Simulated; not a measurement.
# VO3Y, r2SCAN +U: a self-consistent calculation at fixed positions

Program: an electronic-structure code (development build), plane waves with its own PAW datasets. The cell is a known structure type with other elements put in, at an estimated volume. It was generated, and needn't be a real material.

## Input

Lengths are in Å, energies in eV and positions fractional. Keys for the starting density, mixing and convergence are left out.

```yaml
crystal:
  lattice:
    - [4.062287, 0.0, 0.0]
    - [0.0, 4.062287, 0.0]
    - [0.0, 0.0, 4.062287]
  atoms:
    - { symbol: V, position: [0.0, 0.0, 0.0], spin: 2.0 }
    - { symbol: O, position: [0.5, 0.0, 0.0] }
    - { symbol: O, position: [0.0, 0.5, 0.0] }
    - { symbol: O, position: [0.0, 0.0, 0.5] }
    - { symbol: "Y", position: [0.5, 0.5, 0.5] }
kpoints:
  mp_grid: { grid: [5, 5, 5], shift: [0.5, 0.5, 0.5] }
magnetization:
  spin_polarized: true
scf:
  occupations: { method: fermi_dirac, width: 0.0321 }
hamiltonian:
  pseudopotentials: { kind: paw }
  xc: r2scan
  hubbard:
    projectors: all-electron-ortho-atomic
    sites: [{ species: V, l: d, u_eff: 5.46 }]
basis:
  ecutwfc: 500
```

## Result

- Free energy: -8485.8472 eV per cell, -1697.1694 eV per atom (its zero depends on the PAW datasets)
- Energy extrapolated to zero smearing: -8485.8472 eV per cell
- Valence electrons: 42
- k-points at the start of the run: 63 (the crystal's symmetry wasn't imposed)
- Spin: collinear
- Total spin moment of the cell: about 2.0 μB

Electrons near each atom are the smooth valence density's integral over a sphere (radii in Å: V 1.40, O 0.95, Y 1.40). The spheres may overlap, only waves up to 11 Å⁻¹ are summed, and the values aren't ionic charges. The spin moments are the program's own, from other spheres that don't overlap.

| Atom | Electrons | Spin moment, μB |
|---|---|---|
| V 1 | 12.55 | 1.59 |
| O 2 | 5.71 | 0.00 |
| O 3 | 5.71 | 0.00 |
| O 4 | 5.71 | 0.00 |
| Y 5 | 8.41 | 0.01 |

Eigenvalues of the Hubbard occupation matrices (spin up; spin down):

- V 1 3d: 0.10 0.22 0.22 0.99 0.99; 0.06 0.06 0.07 0.19 0.19

Long-wave Fourier components of the smooth valence density, as the integral over the cell of the density times exp(-iG·r), in electrons:

| h k l | d, Å | Re | Im |
|---|---|---|---|
| 0 0 1 | 4.062 | 8.27 | 0.00 |
| 0 1 0 | 4.062 | 8.27 | 0.00 |
| 1 0 0 | 4.062 | 8.27 | 0.00 |
| 0 1 1 | 2.873 | 8.32 | 0.00 |
| 0 1 -1 | 2.873 | 8.41 | 0.00 |
| 1 0 1 | 2.873 | 8.32 | 0.00 |
| 1 0 -1 | 2.873 | 8.41 | 0.00 |
| 1 1 0 | 2.873 | 8.41 | 0.00 |
| 1 -1 0 | 2.873 | 8.32 | 0.00 |
| 1 1 1 | 2.345 | -8.15 | 0.00 |
| 1 1 -1 | 2.345 | -8.08 | 0.00 |
| 1 -1 1 | 2.345 | -8.15 | 0.00 |
| 1 -1 -1 | 2.345 | -8.15 | 0.00 |
| 0 0 2 | 2.031 | 18.0 | 0.00 |

This state isn't known to be the ground state.
